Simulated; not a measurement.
# Na2Ta2Ge2O10, a composed functional: a self-consistent calculation at fixed positions

Program: an electronic-structure code (development build), plane waves with its own PAW datasets. The cell is a slab in vacuum. It was generated, and needn't be a real material.

## Input

Lengths are in Å, energies in eV and positions fractional. Keys for the starting density, mixing and convergence are left out.

```yaml
crystal:
  lattice:
    - [5.700014, 0.0, 0.0]
    - [-1.781738, -5.625866, 0.0]
    - [0.0, 0.0, 23.3979084]
  atoms:
    - { symbol: Na, position: [0.030907, 0.663369, 0.56253056] }
    - { symbol: Na, position: [0.428018, 0.782657, 0.41319334] }
    - { symbol: Ta, position: [0.224076, 0.199035, 0.4886215] }
    - { symbol: Ta, position: [0.483292, 0.441675, 0.63671967] }
    - { symbol: Ge, position: [0.778507, 0.405037, 0.41458423] }
    - { symbol: Ge, position: [0.680054, 0.00327, 0.56184228] }
    - { symbol: O, position: [0.289731, 0.367726, 0.560942] }
    - { symbol: O, position: [0.173442, 0.022532, 0.41409649] }
    - { symbol: O, position: [0.776749, 0.653215, 0.36328034] }
    - { symbol: O, position: [0.556359, 0.404925, 0.46173694] }
    - { symbol: O, position: [0.676782, 0.771434, 0.60938032] }
    - { symbol: O, position: [0.908464, 0.998587, 0.51138137] }
    - { symbol: O, position: [0.050432, 0.457891, 0.4542568] }
    - { symbol: O, position: [0.747045, 0.144114, 0.36869778] }
    - { symbol: O, position: [0.396786, 0.956458, 0.52032689] }
    - { symbol: O, position: [0.730767, 0.286091, 0.60311201] }
kpoints:
  mp_grid: { grid: [4, 3, 1], shift: [0.0, 0.0, 0.0] }
magnetization:
  spin_polarized: false
scf:
  occupations: { method: fermi_dirac }
  lower_state_search: "off"
hamiltonian:
  pseudopotentials: { kind: paw }
  xc:
    exchange: { pbe: { weight: 1.0, kappa: 0.516, mu: 0.2414 } }
    correlation: pbe
efield:
  axis: 3
  dipole_correction: true
  amplitude: 0.107
basis:
  ecutwfc: 420
```

## Result

- Free energy: -37131.2152 eV per cell, -2320.7009 eV per atom (its zero depends on the PAW datasets)
- Energy extrapolated to zero smearing: -37130.9820 eV per cell
- Valence electrons: 132
- k-points at the start of the run: 7
- Spin: not polarised

Electrons near each atom are the smooth valence density's integral over a sphere (radii in Å: Na 1.40, Ta 1.40, Ge 1.40, O 0.95). The spheres may overlap, only waves up to 11 Å⁻¹ are summed, and the values aren't ionic charges.

| Atom | Electrons |
|---|---|
| Na 1 | 8.24 |
| Na 2 | 8.23 |
| Ta 3 | 11.68 |
| Ta 4 | 11.01 |
| Ge 5 | 14.68 |
| Ge 6 | 14.40 |
| O 7 | 5.68 |
| O 8 | 5.45 |
| O 9 | 5.35 |
| O 10 | 5.83 |
| O 11 | 5.73 |
| O 12 | 5.80 |
| O 13 | 5.71 |
| O 14 | 5.39 |
| O 15 | 5.68 |
| O 16 | 5.63 |

Long-wave Fourier components of the smooth valence density, as its integral over the cell times exp(-iG·r), in electrons:

| h k l | d, Å | Re | Im |
|---|---|---|---|
| 0 0 1 | 23.398 | -113 | 1.22 |
| 0 0 2 | 11.699 | 66.6 | -1.17 |
| 0 0 3 | 7.799 | -15.8 | 0.42 |
| 0 0 4 | 5.849 | -18.7 | -0.69 |
| 0 1 0 | 5.626 | -4.19 | -13.5 |
| 0 1 1 | 5.470 | 0.50 | 11.3 |
| 0 1 -1 | 5.470 | 0.49 | 13.5 |
| 1 0 0 | 5.434 | -11.3 | 17.7 |
| 1 0 1 | 5.293 | 9.42 | -20.3 |
| 1 0 -1 | 5.293 | 5.03 | -2.66 |
| 0 1 2 | 5.070 | 9.66 | -12.0 |
| 0 1 -2 | 5.070 | 5.91 | -7.92 |
| 1 0 2 | 4.928 | 1.23 | 7.48 |
| 1 0 -2 | 4.928 | 2.83 | -14.9 |

This state isn't known to be the ground state.
